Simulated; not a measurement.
# Tl2Se4In2, PBEsol: a self-consistent calculation at fixed positions

Program: an electronic-structure code (development build), plane waves with its own PAW datasets. The cell is a known structure type with other elements put in, then strained and with its atoms displaced. It was generated, and needn't be a real material.

## Input

Lengths are in Å, energies in eV and positions fractional. Keys for the starting density, mixing and convergence are left out.

```yaml
crystal:
  lattice:
    - [-0.012051, 0.012352, 6.632637]
    - [4.271851, -4.287592, 3.300633]
    - [4.270689, 4.274379, -3.316125]
  atoms:
    - { symbol: Tl, position: [0.198414, 0.049306, 0.976406] }
    - { symbol: Tl, position: [0.770313, 0.958088, 0.00352] }
    - { symbol: Se, position: [0.645316, 0.484812, 0.811112] }
    - { symbol: Se, position: [0.166844, 0.145828, 0.520112] }
    - { symbol: Se, position: [0.348375, 0.488262, 0.185035] }
    - { symbol: Se, position: [0.85365, 0.811074, 0.545201] }
    - { symbol: In, position: [0.767141, 0.476687, 0.463074] }
    - { symbol: In, position: [0.299403, 0.456471, 0.534818] }
kpoints:
  mp_grid: { grid: [4, 3, 3], shift: [0.5, 0.5, 0.5] }
magnetization:
  spin_polarized: false
scf:
  occupations: { method: fermi_dirac, width: 0.143 }
  lower_state_search: "off"
hamiltonian:
  pseudopotentials: { kind: paw }
  xc: pbesol
basis:
  ecutwfc: 420
```

## Result

- Free energy: -55341.4908 eV per cell, -6917.6864 eV per atom (its zero depends on the PAW datasets)
- Energy extrapolated to zero smearing: -55341.4851 eV per cell
- Valence electrons: 116
- k-points at the start of the run: 18
- Spin: not polarised

Electrons near each atom are the smooth valence density's integral over a sphere (radii in Å: Tl 1.40, Se 1.40, In 1.40). The spheres may overlap, only waves up to 11 Å⁻¹ are summed, and the values aren't ionic charges.

| Atom | Electrons |
|---|---|
| Tl 1 | 11.13 |
| Tl 2 | 11.12 |
| Se 3 | 15.17 |
| Se 4 | 15.01 |
| Se 5 | 15.00 |
| Se 6 | 14.95 |
| In 7 | 11.61 |
| In 8 | 11.67 |

Long-wave Fourier components of the smooth valence density, as the integral over the cell of the density times exp(-iG·r), in electrons:

| h k l | d, Å | Re | Im |
|---|---|---|---|
| 0 1 0 | 6.061 | -15.4 | -5.53 |
| 0 0 1 | 6.042 | -17.0 | 7.21 |
| 1 0 0 | 5.256 | 1.25 | -0.43 |
| 1 0 -1 | 5.248 | 1.17 | -1.19 |
| 1 1 -1 | 5.237 | 0.89 | 2.57 |
| 1 1 0 | 5.230 | 3.88 | 0.81 |
| 0 1 -1 | 4.287 | 14.3 | -2.18 |
| 0 1 1 | 4.271 | 12.0 | 4.71 |
| 1 -1 0 | 3.328 | 46.2 | -5.68 |
| 1 -1 -1 | 3.322 | -28.1 | 0.72 |
| 1 0 1 | 3.317 | -26.6 | 2.79 |
| 2 1 -1 | 3.316 | 14.8 | 9.26 |
| 1 2 -1 | 3.314 | 22.2 | 10.6 |
| 1 1 -2 | 3.312 | -44.8 | -7.89 |

This state isn't known to be the ground state.
